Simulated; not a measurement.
# KSmS2, r2SCAN with spin-orbit coupling: a self-consistent calculation at fixed positions

Program: an electronic-structure code (development build), plane waves with its own PAW datasets. The cell is strained, with displaced atoms. It was generated, and needn't be a real material.

## Input

Lengths are in Å, energies in eV and positions fractional. Keys for the starting density, mixing and convergence are left out.

```yaml
crystal:
  lattice:
    - [1.99339, 3.434373, 0.004444]
    - [-1.985549, 3.429846, -0.002371]
    - [0.009463, -2.285951, 7.013145]
  atoms:
    - { symbol: K, position: [0.994881, 0.002744, 0.000502] }
    - { symbol: Sm, position: [0.518782, 0.510336, 0.504804], spin: 5, spin_axis: [0.00128, -0.3099, 0.95077] }
    - { symbol: S, position: [0.234172, 0.204236, 0.693214] }
    - { symbol: S, position: [0.791994, 0.760379, 0.293772] }
kpoints:
  mp_grid: { grid: [5, 5, 3], shift: [0.5, 0.5, 0.5] }
magnetization:
  noncollinear: true
  spin_orbit: true
scf:
  occupations: { method: fermi_dirac, width: 0.0905 }
hamiltonian:
  pseudopotentials: { kind: paw_fr }
  xc: r2scan
basis:
  ecutwfc: 500
```

## Result

- Free energy: -11601.4160 eV per cell, -2900.3540 eV per atom (its zero depends on the PAW datasets)
- Energy extrapolated to zero smearing: -11601.4120 eV per cell
- Valence electrons: 37
- k-points at the start of the run: 75
- Spin: spinor wavefunctions
- Total spin moment of the cell: about (0.0, -1.5, 4.7) μB

Electrons near each atom are the smooth valence density's integral over a sphere (radii in Å: K 1.40, Sm 1.40, S 1.32). The spheres may overlap, only waves up to 11 Å⁻¹ are summed, and the values aren't ionic charges. The spin moments are the program's own, under a smooth weight round each atom that overlaps its neighbours', so an atom can show some of a neighbour's spin and they needn't add up to the total.

| Atom | Electrons | Spin moment (x, y, z), μB |
|---|---|---|
| K 1 | 7.89 | 0.00, 0.00, 0.00 |
| Sm 2 | 13.78 | 0.01, -1.50, 4.62 |
| S 3 | 5.54 | 0.00, 0.01, -0.04 |
| S 4 | 5.47 | 0.00, 0.02, -0.06 |

Long-wave Fourier components of the smooth valence density, as its integral over the cell times exp(-iG·r), in electrons:

| h k l | d, Å | Re | Im |
|---|---|---|---|
| 0 0 1 | 7.014 | -9.34 | 0.23 |
| 0 0 2 | 3.507 | 10.1 | -1.09 |
| 1 0 0 | 3.402 | -2.74 | 1.21 |
| 0 1 0 | 3.393 | -2.81 | 0.66 |
| 1 1 -1 | 3.387 | -4.17 | 1.58 |
| 1 0 -1 | 3.272 | 8.62 | 0.13 |
| 0 1 -1 | 3.271 | 8.63 | -0.85 |
| 1 1 0 | 3.263 | 8.79 | -1.80 |
| 1 0 1 | 2.887 | 17.6 | -1.27 |
| 0 1 1 | 2.875 | 17.5 | -0.20 |
| 1 1 -2 | 2.874 | 18.0 | -1.16 |
| 0 1 -2 | 2.666 | -1.27 | 0.05 |
| 1 0 -2 | 2.662 | -1.29 | 0.30 |
| 1 1 1 | 2.660 | -0.33 | 1.88 |

A later search on this cell and these settings reached a state 1.4 meV per atom lower, so the state above isn't the ground state. An open f shell has many self-consistent states, and a run often ends in a higher one.
